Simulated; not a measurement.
# Li2GeTeO6, PBE: a self-consistent calculation at fixed positions

Program: an electronic-structure code (development build), plane waves with its own PAW datasets. The cell matches entry 7710433 of the Crystallography Open Database, at 0.990 times its volume per atom.

## Input

Lengths are in Å, energies in eV and positions fractional. Keys for the starting density, mixing and convergence are left out.

```yaml
crystal:
  lattice:
    - [2.489757, 4.312383, 0.0]
    - [-2.489757, 4.312383, 0.0]
    - [0.0, -2.874922, 4.762562]
  atoms:
    - { symbol: Li, position: [0.30167, 0.30167, 0.90501] }
    - { symbol: Li, position: [0.03233, 0.03233, 0.09699] }
    - { symbol: Ge, position: [0.50701, 0.50701, 0.52103] }
    - { symbol: Te, position: [0.82695, 0.82695, 0.48085] }
    - { symbol: O, position: [0.873, 0.617, 0.725] }
    - { symbol: O, position: [0.235, 0.873, 0.725] }
    - { symbol: O, position: [0.617, 0.235, 0.725] }
    - { symbol: O, position: [0.103, 0.455, 0.275] }
    - { symbol: O, position: [0.717, 0.103, 0.275] }
    - { symbol: O, position: [0.455, 0.717, 0.275] }
kpoints:
  mp_grid: { grid: [4, 4, 4], shift: [0.0, 0.0, 0.5] }
magnetization:
  spin_polarized: false
scf:
  occupations: { method: fermi_dirac, width: 0.1423 }
  lower_state_search: "off"
hamiltonian:
  pseudopotentials: { kind: paw }
  xc: pbe
basis:
  ecutwfc: 420
```

## Result

- Free energy: -15089.5917 eV per cell, -1508.9592 eV per atom (its zero depends on the PAW datasets)
- Energy extrapolated to zero smearing: -15089.5917 eV per cell
- Valence electrons: 72
- k-points at the start of the run: 12
- Spin: not polarised

Electrons near each atom are the smooth valence density's integral over a sphere (radii in Å: Li 1.40, Ge 1.40, Te 1.40, O 0.95). The spheres may overlap, only waves up to 11 Å⁻¹ are summed, and the values aren't ionic charges.

| Atom | Electrons |
|---|---|
| Li 1 | 3.10 |
| Li 2 | 3.15 |
| Ge 3 | 14.54 |
| Te 4 | 15.49 |
| O 5 | 5.80 |
| O 6 | 5.80 |
| O 7 | 5.80 |
| O 8 | 5.80 |
| O 9 | 5.80 |
| O 10 | 5.80 |

Long-wave Fourier components of the smooth valence density, as its integral over the cell times exp(-iG·r), in electrons:

| h k l | d, Å | Re | Im |
|---|---|---|---|
| 0 0 1 | 4.763 | -24.8 | 0.05 |
| 0 1 0 | 4.128 | -5.88 | 10.5 |
| 1 0 0 | 4.128 | -5.88 | 10.5 |
| 1 1 -1 | 4.128 | -5.88 | -10.5 |
| 0 1 -1 | 3.692 | 6.34 | -10.7 |
| 1 0 -1 | 3.692 | 6.34 | -10.7 |
| 1 1 0 | 3.692 | 6.34 | 10.7 |
| 0 1 1 | 2.751 | 6.57 | -11.1 |
| 1 0 1 | 2.751 | 6.57 | -11.1 |
| 1 1 -2 | 2.751 | 6.57 | 11.1 |
| 1 2 -1 | 2.490 | 8.45 | 0.08 |
| 1 -1 0 | 2.490 | 8.45 | 0.08 |
| 2 1 -1 | 2.490 | 8.45 | -0.08 |
| 0 1 -2 | 2.382 | -3.22 | 3.85 |

This state isn't known to be the ground state.
